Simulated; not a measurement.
# Be2Lu4S8, a composed functional: a self-consistent calculation at fixed positions

Program: an electronic-structure code (development build), plane waves with its own PAW datasets. The cell is a known structure type with other elements put in, at an estimated volume. It was generated, and needn't be a real material.

## Input

Lengths are in Å, energies in eV and positions fractional. Keys for the starting density, mixing and convergence are left out.

```yaml
crystal:
  lattice:
    - [0.0, 5.45144, 5.45144]
    - [5.45144, 0.0, 5.45144]
    - [5.45144, 5.45144, 0.0]
  atoms:
    - { symbol: Be, position: [0.0, 0.0, 0.0] }
    - { symbol: Be, position: [0.25, 0.25, 0.25] }
    - { symbol: Lu, position: [0.625, 0.625, 0.625] }
    - { symbol: Lu, position: [0.125, 0.625, 0.625] }
    - { symbol: Lu, position: [0.625, 0.625, 0.125] }
    - { symbol: Lu, position: [0.625, 0.125, 0.625] }
    - { symbol: S, position: [0.373, 0.373, 0.373] }
    - { symbol: S, position: [0.369, 0.877, 0.877] }
    - { symbol: S, position: [0.373, 0.373, 0.881] }
    - { symbol: S, position: [0.877, 0.369, 0.877] }
    - { symbol: S, position: [0.881, 0.373, 0.373] }
    - { symbol: S, position: [0.877, 0.877, 0.877] }
    - { symbol: S, position: [0.373, 0.881, 0.373] }
    - { symbol: S, position: [0.877, 0.877, 0.369] }
kpoints:
  mp_grid: { grid: [3, 3, 3], shift: [0.0, 0.0, 0.0] }
magnetization:
  spin_polarized: false
scf:
  occupations: { method: gaussian, width: 0.0295 }
  lower_state_search: "off"
hamiltonian:
  pseudopotentials: { kind: paw }
  xc: { exchange: { slater: 0.26, rpw86: 0.74 }, correlation: pbe }
basis:
  ecutwfc: 420
```

## Result

- Free energy: -66207.5034 eV per cell, -4729.1074 eV per atom (its zero depends on the PAW datasets)
- Energy extrapolated to zero smearing: -66207.5034 eV per cell
- Valence electrons: 152
- k-points at the start of the run: 4
- Spin: not polarised

Electrons near each atom are the smooth valence density's integral over a sphere (radii in Å: Be 1.31, Lu 1.40, S 1.32). The spheres may overlap, only waves up to 11 Å⁻¹ are summed, and the values aren't ionic charges.

| Atom | Electrons |
|---|---|
| Be 1 | 1.51 |
| Be 2 | 1.51 |
| Lu 3 | 22.81 |
| Lu 4 | 22.81 |
| Lu 5 | 22.81 |
| Lu 6 | 22.81 |
| S 7 | 5.36 |
| S 8 | 5.36 |
| S 9 | 5.36 |
| S 10 | 5.36 |
| S 11 | 5.36 |
| S 12 | 5.36 |
| S 13 | 5.36 |
| S 14 | 5.36 |

Long-wave Fourier components of the smooth valence density, as its integral over the cell times exp(-iG·r), in electrons:

| h k l | d, Å | Re | Im |
|---|---|---|---|
| 0 0 1 | 6.295 | -29.7 | 29.7 |
| 0 1 0 | 6.295 | -29.7 | 29.7 |
| 1 0 0 | 6.295 | -29.7 | 29.7 |
| 1 1 1 | 6.295 | -29.7 | -29.7 |
| 0 1 -1 | 3.855 | 1.29 | 0.00 |
| 1 0 -1 | 3.855 | 1.29 | 0.00 |
| 1 1 2 | 3.855 | 1.29 | 0.00 |
| 1 2 1 | 3.855 | 1.29 | 0.00 |
| 1 -1 0 | 3.855 | 1.29 | 0.00 |
| 2 1 1 | 3.855 | 1.29 | 0.00 |
| 0 1 2 | 3.287 | 26.1 | 26.1 |
| 0 2 1 | 3.287 | 26.1 | 26.1 |
| 1 0 2 | 3.287 | 26.1 | 26.1 |
| 1 1 -1 | 3.287 | 26.1 | -26.1 |

This state isn't known to be the ground state.
